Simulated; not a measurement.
# CH3, r2SCAN: a self-consistent calculation at fixed positions

Program: an electronic-structure code (development build), plane waves with its own PAW datasets. The system is an isolated atom, molecule or cluster in a periodic box.

## Input

Lengths are in Å, energies in eV and positions fractional. Keys for the starting density, mixing and convergence are left out.

```yaml
crystal:
  lattice:
    - [10.006771, 0.0, 0.0]
    - [0.0, 10.053144, 0.0]
    - [0.0, 0.0, 8.918823]
  atoms:
    - { symbol: C, position: [0.538874525, 0.494036833, 0.528326763], spin: 1.0 }
    - { symbol: H, position: [0.562622645, 0.41474369, 0.457124065] }
    - { symbol: H, position: [0.431519016, 0.498977258, 0.542875935] }
    - { symbol: H, position: [0.568480984, 0.58525631, 0.475930793] }
kpoints:
  mp_grid: { grid: [1, 1, 1], shift: [0.0, 0.0, 0.0] }
magnetization:
  spin_polarized: true
scf:
  occupations: { method: fermi_dirac, width: 0.0915 }
hamiltonian:
  pseudopotentials: { kind: paw }
  xc: r2scan
basis:
  ecutwfc: 500
```

## Result

- Free energy: -298.0075 eV per cell, -74.5019 eV per atom (its zero depends on the PAW datasets)
- Energy extrapolated to zero smearing: -298.0075 eV per cell
- Valence electrons: 7
- k-points at the start of the run: 1
- Spin: collinear
- Total spin moment of the cell: about 1.0 μB

Electrons near each atom are the smooth valence density's integral over a sphere (radii in Å: C 1.06, H 0.66). The spheres may overlap, only waves up to 11 Å⁻¹ are summed, and the values aren't ionic charges. The spin moments are the program's own, from other spheres that don't overlap.

| Atom | Electrons | Spin moment, μB |
|---|---|---|
| C 1 | 4.26 | 0.17 |
| H 2 | 0.93 | 0.00 |
| H 3 | 0.88 | 0.00 |
| H 4 | 0.90 | 0.00 |

Long-wave Fourier components of the smooth valence density, as its integral over the cell times exp(-iG·r), in electrons:

| h k l | d, Å | Re | Im |
|---|---|---|---|
| 0 1 0 | 10.053 | -6.43 | -0.16 |
| 1 0 0 | 10.007 | -6.33 | 1.32 |
| 0 0 1 | 8.919 | -6.45 | 0.59 |
| 1 1 0 | 7.092 | 5.84 | -1.01 |
| 1 -1 0 | 7.092 | 5.81 | -1.31 |
| 0 1 1 | 6.672 | 5.91 | -0.46 |
| 0 1 -1 | 6.672 | 5.95 | 0.73 |
| 1 0 1 | 6.658 | 5.90 | -1.76 |
| 1 0 -1 | 6.658 | 5.78 | -0.68 |
| 1 1 1 | 5.551 | -5.42 | 1.48 |
| 1 1 -1 | 5.551 | -5.36 | 0.41 |
| 1 -1 1 | 5.551 | -5.44 | 1.76 |
| 1 -1 -1 | 5.551 | -5.30 | 0.65 |
| 0 2 0 | 5.027 | 5.00 | 0.26 |

This state isn't known to be the ground state.
